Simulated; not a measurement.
# As4Nd4C, PBE: a self-consistent calculation at fixed positions

Program: an electronic-structure code (development build), plane waves with its own PAW datasets. The cell is a crystal's, with a point defect. It was generated, and needn't be a real material.

## Input

Lengths are in Å, energies in eV and positions fractional. Keys for the starting density, mixing and convergence are left out.

```yaml
crystal:
  lattice:
    - [-3.012829, 6.007013, 2.937225]
    - [3.053017, -3.013779, 5.935181]
    - [3.006426, 2.993682, 0.013247]
  atoms:
    - { symbol: As, position: [0.993202, 0.001481, 0.003396] }
    - { symbol: As, position: [0.00155, 0.503022, 0.491703] }
    - { symbol: As, position: [0.489317, 0.738083, 0.758811] }
    - { symbol: As, position: [0.511023, 0.261575, 0.245201] }
    - { symbol: Nd, position: [0.253684, 0.379846, 0.874093] }
    - { symbol: Nd, position: [0.247335, 0.874056, 0.370474] }
    - { symbol: Nd, position: [0.756528, 0.121451, 0.598109] }
    - { symbol: Nd, position: [0.741871, 0.612464, 0.119996] }
    - { symbol: C, position: [0.378462, 0.024116, 0.813124] }
kpoints:
  mp_grid: { grid: [3, 3, 5], shift: [0.5, 0.0, 0.0] }
magnetization:
  spin_polarized: false
scf:
  occupations: { method: fermi_dirac }
  lower_state_search: "off"
hamiltonian:
  pseudopotentials: { kind: paw }
  xc: pbe
basis:
  ecutwfc: 420
```

## Result

- Free energy: -49001.3965 eV per cell, -5444.5996 eV per atom (its zero depends on the PAW datasets)
- Energy extrapolated to zero smearing: -49000.3221 eV per cell
- Valence electrons: 120
- k-points at the start of the run: 23
- Spin: not polarised

Electrons near each atom are the smooth valence density's integral over a sphere (radii in Å: As 1.40, Nd 1.40, C 1.06). The spheres may overlap, only waves up to 11 Å⁻¹ are summed, and the values aren't ionic charges.

| Atom | Electrons |
|---|---|
| As 1 | 14.14 |
| As 2 | 14.19 |
| As 3 | 14.17 |
| As 4 | 14.12 |
| Nd 5 | 11.52 |
| Nd 6 | 11.61 |
| Nd 7 | 11.54 |
| Nd 8 | 11.53 |
| C 9 | 3.44 |

Long-wave Fourier components of the smooth valence density, as its integral over the cell times exp(-iG·r), in electrons:

| h k l | d, Å | Re | Im |
|---|---|---|---|
| 0 1 0 | 7.184 | 0.80 | -0.61 |
| 1 0 0 | 6.889 | -2.74 | -2.05 |
| 1 -1 0 | 5.538 | -1.70 | -1.95 |
| 1 1 0 | 4.551 | 2.56 | -1.50 |
| 1 0 1 | 4.055 | 1.55 | -3.70 |
| 0 0 1 | 4.054 | 1.51 | 0.74 |
| 0 1 1 | 3.632 | -0.84 | 2.45 |
| 1 -1 1 | 3.609 | 1.89 | -0.98 |
| 0 2 0 | 3.592 | 4.99 | -1.38 |
| 1 -2 0 | 3.473 | 12.0 | -0.29 |
| 1 1 1 | 3.458 | 14.0 | -4.90 |
| 2 0 0 | 3.445 | 13.3 | 3.28 |
| 0 1 -1 | 3.438 | 13.9 | -1.69 |
| 2 -1 0 | 3.372 | 0.12 | 4.16 |

This state isn't known to be the ground state.
